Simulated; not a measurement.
# Li2Nb2O6, r2SCAN: a self-consistent calculation at fixed positions

Program: an electronic-structure code (development build), plane waves with its own PAW datasets. The cell is a slab in vacuum. It was generated, and needn't be a real material.

## Input

Lengths are in Å, energies in eV and positions fractional. Keys for the starting density, mixing and convergence are left out.

```yaml
crystal:
  lattice:
    - [5.230389, 0.0, 0.0]
    - [2.663876, 4.580687, 0.0]
    - [0.0, 0.0, 20.50919875]
  atoms:
    - { symbol: Li, position: [0.179379, 0.235797, 0.41444818] }
    - { symbol: Li, position: [0.555444, 0.505957, 0.51765388] }
    - { symbol: Nb, position: [0.863523, 0.882651, 0.47346415] }
    - { symbol: Nb, position: [0.21386, 0.173978, 0.58555183] }
    - { symbol: O, position: [0.909081, 0.173616, 0.52000745] }
    - { symbol: O, position: [0.5348, 0.932331, 0.52541598] }
    - { symbol: O, position: [0.124507, 0.551401, 0.52484752] }
    - { symbol: O, position: [0.837056, 0.598737, 0.42301457] }
    - { symbol: O, position: [0.226064, 0.783981, 0.42260016] }
    - { symbol: O, position: [0.623462, 0.191411, 0.41788073] }
kpoints:
  mp_grid: { grid: [4, 4, 1], shift: [0.5, 0.0, 0.0] }
magnetization:
  spin_polarized: false
scf:
  occupations: { method: fermi_dirac }
  lower_state_search: "off"
hamiltonian:
  pseudopotentials: { kind: paw }
  xc: r2scan
efield:
  axis: 3
  dipole_correction: true
  amplitude: -0.063
basis:
  ecutwfc: 500
```

## Result

- Free energy: -12946.2209 eV per cell, -1294.6221 eV per atom (its zero depends on the PAW datasets)
- Energy extrapolated to zero smearing: -12946.0688 eV per cell
- Valence electrons: 68
- k-points at the start of the run: 8
- Spin: not polarised

Electrons near each atom are the smooth valence density's integral over a sphere (radii in Å: Li 1.40, Nb 1.40, O 0.95). The spheres may overlap, only waves up to 11 Å⁻¹ are summed, and the values aren't ionic charges.

| Atom | Electrons |
|---|---|
| Li 1 | 2.89 |
| Li 2 | 3.23 |
| Nb 3 | 12.68 |
| Nb 4 | 11.18 |
| O 5 | 5.74 |
| O 6 | 5.75 |
| O 7 | 5.68 |
| O 8 | 5.60 |
| O 9 | 5.48 |
| O 10 | 5.59 |

Long-wave Fourier components of the smooth valence density, as its integral over the cell times exp(-iG·r), in electrons:

| h k l | d, Å | Re | Im |
|---|---|---|---|
| 0 0 1 | 20.509 | -62.4 | -2.81 |
| 0 0 2 | 10.255 | 47.7 | 5.10 |
| 0 0 3 | 6.836 | -28.6 | -6.01 |
| 0 0 4 | 5.127 | 10.5 | 4.77 |
| 0 1 0 | 4.581 | 10.0 | -1.54 |
| 1 1 0 | 4.563 | -7.48 | 4.86 |
| 1 0 0 | 4.521 | 9.78 | 0.12 |
| 0 1 1 | 4.471 | -3.77 | 2.11 |
| 0 1 -1 | 4.471 | -14.7 | -1.10 |
| 1 1 1 | 4.454 | 11.5 | -9.54 |
| 1 1 -1 | 4.454 | 1.34 | -1.03 |
| 1 0 1 | 4.415 | -3.08 | -1.19 |
| 1 0 -1 | 4.415 | -15.5 | -1.12 |
| 0 1 2 | 4.182 | -2.12 | -0.34 |

This state isn't known to be the ground state.
